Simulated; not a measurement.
# Mg3Zn3Ce3, PBE: a self-consistent calculation at fixed positions

Program: an electronic-structure code (development build), plane waves with its own PAW datasets. The cell is a known structure type with other elements put in, then strained and with its atoms displaced. It was generated, and needn't be a real material.

## Input

Lengths are in Å, energies in eV and positions fractional. Keys for the starting density, mixing and convergence are left out.

```yaml
crystal:
  lattice:
    - [3.6533, 6.296268, -0.018367]
    - [-3.584946, 6.256804, -0.028852]
    - [0.006417, -0.016684, 4.446721]
  atoms:
    - { symbol: Mg, position: [0.75173, 0.217276, 0.500277] }
    - { symbol: Mg, position: [0.222922, 0.012806, 0.486674] }
    - { symbol: Mg, position: [0.001541, 0.792207, 0.471112] }
    - { symbol: Zn, position: [0.019178, 0.008636, 0.071171] }
    - { symbol: Zn, position: [0.644853, 0.672114, 0.541919] }
    - { symbol: Zn, position: [0.371424, 0.327108, 0.492763] }
    - { symbol: Ce, position: [0.462297, 0.555809, 0.940035] }
    - { symbol: Ce, position: [0.637084, 0.985625, 0.050372] }
    - { symbol: Ce, position: [0.005984, 0.380485, 0.94656] }
kpoints:
  mp_grid: { grid: [3, 3, 4], shift: [0.5, 0.0, 0.5] }
magnetization:
  spin_polarized: false
scf:
  occupations: { method: fermi_dirac }
  lower_state_search: "off"
hamiltonian:
  pseudopotentials: { kind: paw }
  xc: pbe
basis:
  ecutwfc: 420
```

## Result

- Free energy: -35454.2150 eV per cell, -3939.3572 eV per atom (its zero depends on the PAW datasets)
- Energy extrapolated to zero smearing: -35453.8541 eV per cell
- Valence electrons: 102
- k-points at the start of the run: 18
- Spin: not polarised

Electrons near each atom are the smooth valence density's integral over a sphere (radii in Å: Mg 1.40, Zn 1.40, Ce 1.40). The spheres may overlap, only waves up to 11 Å⁻¹ are summed, and the values aren't ionic charges.

| Atom | Electrons |
|---|---|
| Mg 1 | 9.31 |
| Mg 2 | 9.13 |
| Mg 3 | 9.13 |
| Zn 4 | 11.60 |
| Zn 5 | 11.39 |
| Zn 6 | 11.35 |
| Ce 7 | 9.43 |
| Ce 8 | 9.39 |
| Ce 9 | 9.37 |

Long-wave Fourier components of the smooth valence density, as its integral over the cell times exp(-iG·r), in electrons:

| h k l | d, Å | Re | Im |
|---|---|---|---|
| 1 0 0 | 6.300 | 1.33 | 4.10 |
| 1 1 0 | 6.276 | 10.5 | -0.73 |
| 0 1 0 | 6.241 | 7.57 | -3.84 |
| 0 0 1 | 4.447 | -14.3 | -1.45 |
| 1 1 -1 | 3.641 | -3.80 | -0.38 |
| 2 1 0 | 3.640 | 8.59 | -1.99 |
| 1 0 -1 | 3.635 | 9.25 | 7.07 |
| 0 1 -1 | 3.632 | 2.70 | 10.7 |
| 1 0 1 | 3.631 | 6.46 | -4.37 |
| 1 -1 0 | 3.619 | 21.1 | -2.35 |
| 1 1 1 | 3.615 | 7.26 | -6.83 |
| 0 1 1 | 3.611 | 1.36 | -12.2 |
| 1 2 0 | 3.605 | 14.6 | -1.40 |
| 2 0 0 | 3.150 | 7.52 | -7.21 |

This state isn't known to be the ground state.
